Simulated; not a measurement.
# Nb2Br6, PBEsol: a self-consistent calculation at fixed positions

Program: an electronic-structure code (development build), plane waves with its own PAW datasets. The cell is a known structure type with other elements put in, at an estimated volume. It was generated, and needn't be a real material. It carries a charge of -1 e.

## Input

Lengths are in Å, energies in eV and positions fractional. Keys for the starting density, mixing and convergence are left out.

```yaml
crystal:
  lattice:
    - [3.219617, 5.565802, 0.0]
    - [3.219617, -5.565802, 0.0]
    - [2.109328, 0.0, -5.952925]
  atoms:
    - { symbol: Nb, position: [0.16643, 0.83357, 0.5] }
    - { symbol: Nb, position: [0.83357, 0.16643, 0.5] }
    - { symbol: Br, position: [0.57835, 0.93139, 0.2605] }
    - { symbol: Br, position: [0.06861, 0.42165, 0.7395] }
    - { symbol: Br, position: [0.42165, 0.06861, 0.7395] }
    - { symbol: Br, position: [0.93139, 0.57835, 0.2605] }
    - { symbol: Br, position: [0.77688, 0.77688, 0.74341] }
    - { symbol: Br, position: [0.22312, 0.22312, 0.25659] }
kpoints:
  mp_grid: { grid: [4, 4, 3], shift: [0.0, 0.0, 0.5] }
magnetization:
  spin_polarized: false
scf:
  occupations: { method: fermi_dirac }
  lower_state_search: "off"
hamiltonian:
  pseudopotentials: { kind: paw }
  xc: pbesol
total_charge: -1
basis:
  ecutwfc: 420
```

## Result

- Free energy: -25407.7933 eV per cell, -3175.9742 eV per atom (its zero depends on the PAW datasets)
- Energy extrapolated to zero smearing: -25407.6540 eV per cell
- Valence electrons: 69
- k-points at the start of the run: 17
- Spin: not polarised

Electrons near each atom are the smooth valence density's integral over a sphere (radii in Å: Nb 1.40, Br 1.40). The spheres may overlap, only waves up to 11 Å⁻¹ are summed, and the values aren't ionic charges.

| Atom | Electrons |
|---|---|
| Nb 1 | 11.61 |
| Nb 2 | 11.61 |
| Br 3 | 6.27 |
| Br 4 | 6.27 |
| Br 5 | 6.27 |
| Br 6 | 6.27 |
| Br 7 | 6.27 |
| Br 8 | 6.27 |

Long-wave Fourier components of the smooth valence density, as the integral over the cell of the density times exp(-iG·r), in electrons:

| h k l | d, Å | Re | Im |
|---|---|---|---|
| 0 0 1 | 5.953 | -23.4 | 0.00 |
| 1 -1 0 | 5.566 | -12.6 | 0.00 |
| 0 1 0 | 5.329 | 12.3 | 0.00 |
| 1 0 0 | 5.329 | 12.3 | 0.00 |
| 0 1 1 | 4.717 | -10.7 | 0.00 |
| 1 0 1 | 4.717 | -10.7 | 0.00 |
| 1 -1 1 | 4.066 | 9.12 | 0.00 |
| 1 -1 -1 | 4.066 | 9.12 | 0.00 |
| 0 1 -1 | 3.494 | -7.24 | 0.00 |
| 1 0 -1 | 3.494 | -7.24 | 0.00 |
| 1 -2 0 | 3.166 | -13.8 | 0.00 |
| 2 -1 0 | 3.166 | -13.8 | 0.00 |
| 1 1 1 | 3.165 | -14.7 | 0.00 |
| 1 1 0 | 3.035 | -3.30 | 0.00 |

This state isn't known to be the ground state.
